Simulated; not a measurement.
# Tl7SrAl2B2, PBEsol with spin-orbit coupling: a self-consistent calculation at fixed positions

Program: an electronic-structure code (development build), plane waves with its own PAW datasets. The cell is a known structure type with other elements put in, at an estimated volume. It was generated, and needn't be a real material.

## Input

Lengths are in Å, energies in eV and positions fractional. Keys for the starting density, mixing and convergence are left out.

```yaml
crystal:
  lattice:
    - [3.18949, 5.52435, 0.0]
    - [-3.18949, 5.52435, 0.0]
    - [0.0, -3.682896, 10.378573]
  atoms:
    - { symbol: Tl, position: [0.5, 0.4999, 0.4999] }
    - { symbol: Tl, position: [0.3205, 0.9572, 0.7927] }
    - { symbol: Tl, position: [0.515, 0.3205, 0.7927] }
    - { symbol: Tl, position: [0.9572, 0.515, 0.7927] }
    - { symbol: Tl, position: [0.485, 0.0428, 0.2073] }
    - { symbol: Tl, position: [0.0428, 0.6795, 0.2073] }
    - { symbol: Tl, position: [0.6795, 0.485, 0.2073] }
    - { symbol: Sr, position: [0.0, 0.0, 0.0] }
    - { symbol: Al, position: [0.5704, 0.5703, 0.7111] }
    - { symbol: Al, position: [0.4296, 0.4297, 0.2889] }
    - { symbol: B, position: [0.7353, 0.7352, 0.2058] }
    - { symbol: B, position: [0.2647, 0.2648, 0.7942] }
kpoints:
  mp_grid: { grid: [4, 4, 2], shift: [0.0, 0.0, 0.0] }
magnetization:
  noncollinear: true
  spin_orbit: true
scf:
  occupations: { method: fermi_dirac }
hamiltonian:
  pseudopotentials: { kind: paw_fr }
  xc: pbesol
basis:
  ecutwfc: 420
```

## Result

- Free energy: -84138.3575 eV per cell, -7011.5298 eV per atom (its zero depends on the PAW datasets)
- Energy extrapolated to zero smearing: -84138.2742 eV per cell
- Valence electrons: 113
- k-points at the start of the run: 20
- Spin: spinor wavefunctions, with every site's spin moment under 0.01 μB

Electrons near each atom are the smooth valence density's integral over a sphere (radii in Å: Tl 1.40, Sr 1.40, Al 1.40, B 1.15). The spheres may overlap, only waves up to 11 Å⁻¹ are summed, and the values aren't ionic charges.

| Atom | Electrons |
|---|---|
| Tl 1 | 11.70 |
| Tl 2 | 11.93 |
| Tl 3 | 11.93 |
| Tl 4 | 11.93 |
| Tl 5 | 11.92 |
| Tl 6 | 11.93 |
| Tl 7 | 11.93 |
| Sr 8 | 7.99 |
| Al 9 | 3.47 |
| Al 10 | 3.47 |
| B 11 | 4.25 |
| B 12 | 4.25 |

Long-wave Fourier components of the smooth valence density, as its integral over the cell times exp(-iG·r), in electrons:

| h k l | d, Å | Re | Im |
|---|---|---|---|
| 0 0 1 | 10.379 | 16.6 | -0.01 |
| 0 1 0 | 5.439 | -16.6 | 0.00 |
| 1 0 0 | 5.439 | -16.6 | 0.00 |
| 1 1 -1 | 5.439 | -16.6 | 0.00 |
| 0 1 -1 | 5.206 | 1.80 | 0.00 |
| 1 0 -1 | 5.206 | 1.80 | -0.01 |
| 1 1 0 | 5.206 | 1.80 | 0.01 |
| 0 0 2 | 5.189 | -42.7 | 0.01 |
| 0 1 1 | 4.505 | 27.3 | 0.01 |
| 1 0 1 | 4.505 | 27.3 | 0.00 |
| 1 1 -2 | 4.505 | 27.3 | -0.01 |
| 0 1 -2 | 4.133 | -0.95 | 0.01 |
| 1 0 -2 | 4.133 | -0.95 | 0.01 |
| 1 1 1 | 4.133 | -0.95 | -0.01 |

This state isn't known to be the ground state.
